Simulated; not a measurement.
# Fe4C4O12, PBE +U: a self-consistent calculation at fixed positions

Program: an electronic-structure code (development build), plane waves with its own PAW datasets. The cell matches entry 9014367 of the Crystallography Open Database, at 1.045 times its volume per atom.

## Input

Lengths are in Å, energies in eV and positions fractional. Keys for the starting density, mixing and convergence are left out.

```yaml
crystal:
  lattice:
    - [0.0, 2.54663488, 8.47024433]
    - [4.41090054, 0.0, 0.0]
    - [0.0, -2.54663488, 4.23512216]
  atoms:
    - { symbol: Fe, position: [0.0, 0.0, 0.0], spin: 4.0 }
    - { symbol: Fe, position: [0.5, 0.5, 0.0], spin: -4.0 }
    - { symbol: Fe, position: [0.0, 0.5, 0.5], spin: 4.0 }
    - { symbol: Fe, position: [0.5, 0.0, 0.5], spin: -4.0 }
    - { symbol: C, position: [0.25, 0.0, 0.25] }
    - { symbol: C, position: [0.75, 0.5, 0.25] }
    - { symbol: C, position: [0.25, 0.5, 0.75] }
    - { symbol: C, position: [0.75, 0.0, 0.75] }
    - { symbol: O, position: [0.25, 0.2904, 0.25] }
    - { symbol: O, position: [0.75, 0.7904, 0.25] }
    - { symbol: O, position: [0.3952, 0.8548, 0.9596] }
    - { symbol: O, position: [0.8952, 0.3548, 0.9596] }
    - { symbol: O, position: [0.1048, 0.8548, 0.5404] }
    - { symbol: O, position: [0.6048, 0.3548, 0.5404] }
    - { symbol: O, position: [0.25, 0.2096, 0.75] }
    - { symbol: O, position: [0.75, 0.7096, 0.75] }
    - { symbol: O, position: [0.1048, 0.6452, 0.0404] }
    - { symbol: O, position: [0.6048, 0.1452, 0.0404] }
    - { symbol: O, position: [0.3952, 0.6452, 0.4596] }
    - { symbol: O, position: [0.8952, 0.1452, 0.4596] }
kpoints:
  mp_grid: { grid: [3, 4, 5], shift: [0.0, 0.5, 0.0] }
magnetization:
  spin_polarized: true
scf:
  occupations: { method: fermi_dirac, width: 0.1104 }
hamiltonian:
  pseudopotentials: { kind: paw }
  xc: pbe
  hubbard:
    projectors: all-electron-ortho-atomic
    sites: [{ species: Fe, l: d, u_eff: 6.32 }]
basis:
  ecutwfc: 420
```

## Result

- Free energy: -25712.8221 eV per cell, -1285.6411 eV per atom (its zero depends on the PAW datasets)
- Energy extrapolated to zero smearing: -25712.8221 eV per cell
- Valence electrons: 152
- k-points at the start of the run: 16
- Spin: collinear, with every site's spin moment under 0.01 μB

Electrons near each atom are the smooth valence density's integral over a sphere (radii in Å: Fe 1.40, C 1.06, O 0.95). The spheres may overlap, only waves up to 11 Å⁻¹ are summed, and the values aren't ionic charges.

| Atom | Electrons |
|---|---|
| Fe 1 | 17.22 |
| Fe 2 | 17.22 |
| Fe 3 | 17.22 |
| Fe 4 | 17.22 |
| C 5 | 6.05 |
| C 6 | 6.05 |
| C 7 | 6.05 |
| C 8 | 6.05 |
| O 9 | 6.11 |
| O 10 | 6.11 |
| O 11 | 6.11 |
| O 12 | 6.11 |
| O 13 | 6.11 |
| O 14 | 6.11 |
| O 15 | 6.11 |
| O 16 | 6.11 |
| O 17 | 6.11 |
| O 18 | 6.11 |
| O 19 | 6.11 |
| O 20 | 6.11 |

Long-wave Fourier components of the smooth valence density, as its integral over the cell times exp(-iG·r), in electrons:

| h k l | d, Å | Re | Im |
|---|---|---|---|
| 2 0 0 | 3.274 | 29.7 | 0.00 |
| 1 1 1 | 3.274 | 29.7 | 0.00 |
| 1 -1 1 | 3.274 | 29.7 | 0.00 |
| 2 0 2 | 2.442 | 53.9 | 0.00 |
| 3 1 1 | 2.442 | 53.9 | 0.00 |
| 3 -1 1 | 2.442 | 53.9 | 0.00 |
| 1 1 -1 | 2.205 | 23.3 | 0.00 |
| 1 -1 -1 | 2.205 | 23.3 | 0.00 |
| 0 2 0 | 2.205 | 23.3 | 0.00 |
| 4 0 2 | 2.118 | -8.66 | 0.00 |
| 3 1 0 | 1.956 | 28.6 | 0.00 |
| 3 -1 0 | 1.956 | -28.6 | 0.00 |
| 1 1 2 | 1.956 | 28.6 | 0.00 |
| 1 -1 2 | 1.956 | -28.6 | 0.00 |

This state isn't known to be the ground state.
